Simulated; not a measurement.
# HoGa3, PBE: a self-consistent calculation at fixed positions

Program: an electronic-structure code (development build), plane waves with its own PAW datasets. The cell is strained, with displaced atoms. It was generated, and needn't be a real material.

## Input

Lengths are in Å, energies in eV and positions fractional. Keys for the starting density, mixing and convergence are left out.

```yaml
crystal:
  lattice:
    - [4.276271, -0.071996, 0.073969]
    - [-0.071996, 4.271045, -0.004084]
    - [0.073969, -0.004084, 4.352422]
  atoms:
    - { symbol: Ho, position: [0.031693, 0.937322, 0.043096], spin: -4.61 }
    - { symbol: Ga, position: [0.938308, 0.444964, 0.493743] }
    - { symbol: Ga, position: [0.503717, 0.039135, 0.508221] }
    - { symbol: Ga, position: [0.513249, 0.46327, 0.007828] }
kpoints:
  mp_grid: { grid: [4, 4, 4], shift: [0.0, 0.0, 0.0] }
magnetization:
  spin_polarized: true
scf:
  occupations: { method: cold, width: 0.1847 }
  lower_state_search: "off"
hamiltonian:
  pseudopotentials: { kind: paw }
  xc: pbe
basis:
  ecutwfc: 420
```

## Result

- Free energy: -22669.9062 eV per cell, -5667.4765 eV per atom (its zero depends on the PAW datasets)
- Valence electrons: 60
- Spin: collinear
- Total spin moment of the cell: about -3.6 μB

Electrons near each atom are the smooth valence density's integral over a sphere (radii in Å: Ho 1.40, Ga 1.40). The spheres may overlap, only waves up to 11 Å⁻¹ are summed, and the values aren't ionic charges. The spin moments are the program's own, from other spheres that don't overlap.

| Atom | Electrons | Spin moment, μB |
|---|---|---|
| Ho 1 | 18.97 | -3.63 |
| Ga 2 | 12.04 | 0.00 |
| Ga 3 | 12.02 | 0.00 |
| Ga 4 | 11.98 | 0.01 |

Long-wave Fourier components of the smooth valence density, as its integral over the cell times exp(-iG·r), in electrons:

| h k l | d, Å | Re | Im |
|---|---|---|---|
| 0 0 1 | 4.351 | 5.26 | -4.85 |
| 1 0 0 | 4.273 | 4.72 | 1.88 |
| 0 1 0 | 4.269 | 5.12 | -2.30 |
| 1 0 1 | 3.102 | 3.89 | -9.56 |
| 1 -1 0 | 3.072 | 1.92 | -12.9 |
| 0 1 -1 | 3.049 | 1.62 | 10.4 |
| 0 1 1 | 3.046 | 4.19 | 6.12 |
| 1 0 -1 | 2.998 | 4.84 | -1.55 |
| 1 1 0 | 2.970 | 6.60 | 0.26 |
| 1 -1 1 | 2.540 | 31.7 | -9.84 |
| 1 -1 -1 | 2.480 | 34.6 | -3.57 |
| 1 1 1 | 2.480 | 33.0 | 3.00 |
| 1 1 -1 | 2.427 | 31.8 | 10.0 |
| 0 0 2 | 2.175 | 30.8 | -6.19 |

This state isn't known to be the ground state. An open f shell has many self-consistent states, and a run often ends in a higher one.
